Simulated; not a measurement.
# Pd2CeCa3, r2SCAN +U: a self-consistent calculation at fixed positions

Program: an electronic-structure code (development build), plane waves with its own PAW datasets. The cell is a known structure type with other elements put in, then strained and with its atoms displaced. It was generated, and needn't be a real material.

## Input

Lengths are in Å, energies in eV and positions fractional. Keys for the starting density, mixing and convergence are left out.

```yaml
crystal:
  lattice:
    - [5.891144, 0.184404, 0.042888]
    - [-2.785874, 4.855392, -0.128397]
    - [0.033807, -0.097347, 4.57871]
  atoms:
    - { symbol: Pd, position: [0.328217, 0.660473, 0.999495] }
    - { symbol: Pd, position: [0.655672, 0.328744, 0.006162] }
    - { symbol: Ce, position: [0.986579, 0.010633, 0.005506] }
    - { symbol: Ca, position: [0.492258, 0.990488, 0.486319] }
    - { symbol: Ca, position: [0.478365, 0.490712, 0.497045] }
    - { symbol: Ca, position: [0.01443, 0.506917, 0.497476] }
kpoints:
  mp_grid: { grid: [4, 4, 4], shift: [0.0, 0.0, 0.0] }
magnetization:
  spin_polarized: false
scf:
  occupations: { method: fermi_dirac }
hamiltonian:
  pseudopotentials: { kind: paw }
  xc: r2scan
  hubbard:
    projectors: all-electron-ortho-atomic
    sites: [{ species: Ce, l: f, u: 3.96, j: 0.91 }]
basis:
  ecutwfc: 500
```

## Result

- Free energy: -26024.1689 eV per cell, -4337.3615 eV per atom (its zero depends on the PAW datasets)
- Energy extrapolated to zero smearing: -26024.0387 eV per cell
- Valence electrons: 78
- k-points at the start of the run: 36
- Spin: not polarised

Electrons near each atom are the smooth valence density's integral over a sphere (radii in Å: Pd 1.40, Ce 1.40, Ca 1.40). The spheres may overlap, only waves up to 11 Å⁻¹ are summed, and the values aren't ionic charges.

| Atom | Electrons |
|---|---|
| Pd 1 | 17.44 |
| Pd 2 | 17.38 |
| Ce 3 | 9.22 |
| Ca 4 | 8.79 |
| Ca 5 | 8.81 |
| Ca 6 | 8.74 |

Eigenvalues of the Hubbard occupation matrices (for one spin):

- Ce 3 4f: 0.00 0.01 0.01 0.02 0.02 0.02 0.37

Long-wave Fourier components of the smooth valence density, as its integral over the cell times exp(-iG·r), in electrons:

| h k l | d, Å | Re | Im |
|---|---|---|---|
| 1 0 0 | 5.201 | -15.5 | -2.27 |
| 0 1 0 | 4.937 | -15.0 | -0.75 |
| 1 -1 0 | 4.917 | -14.4 | 2.01 |
| 0 0 1 | 4.575 | 15.1 | -1.70 |
| 1 0 -1 | 3.449 | -2.08 | 0.87 |
| 0 1 -1 | 3.431 | -0.87 | -0.80 |
| 1 0 1 | 3.421 | -1.27 | 2.10 |
| 1 -1 1 | 3.410 | -1.24 | 0.33 |
| 1 -1 -1 | 3.291 | -0.54 | -0.76 |
| 0 1 1 | 3.285 | -1.95 | -1.29 |
| 1 1 0 | 2.954 | 21.8 | 3.22 |
| 2 -1 0 | 2.941 | 21.8 | 2.33 |
| 1 -2 0 | 2.797 | 20.6 | 0.70 |
| 2 0 0 | 2.601 | 8.30 | 0.52 |

This state isn't known to be the ground state.
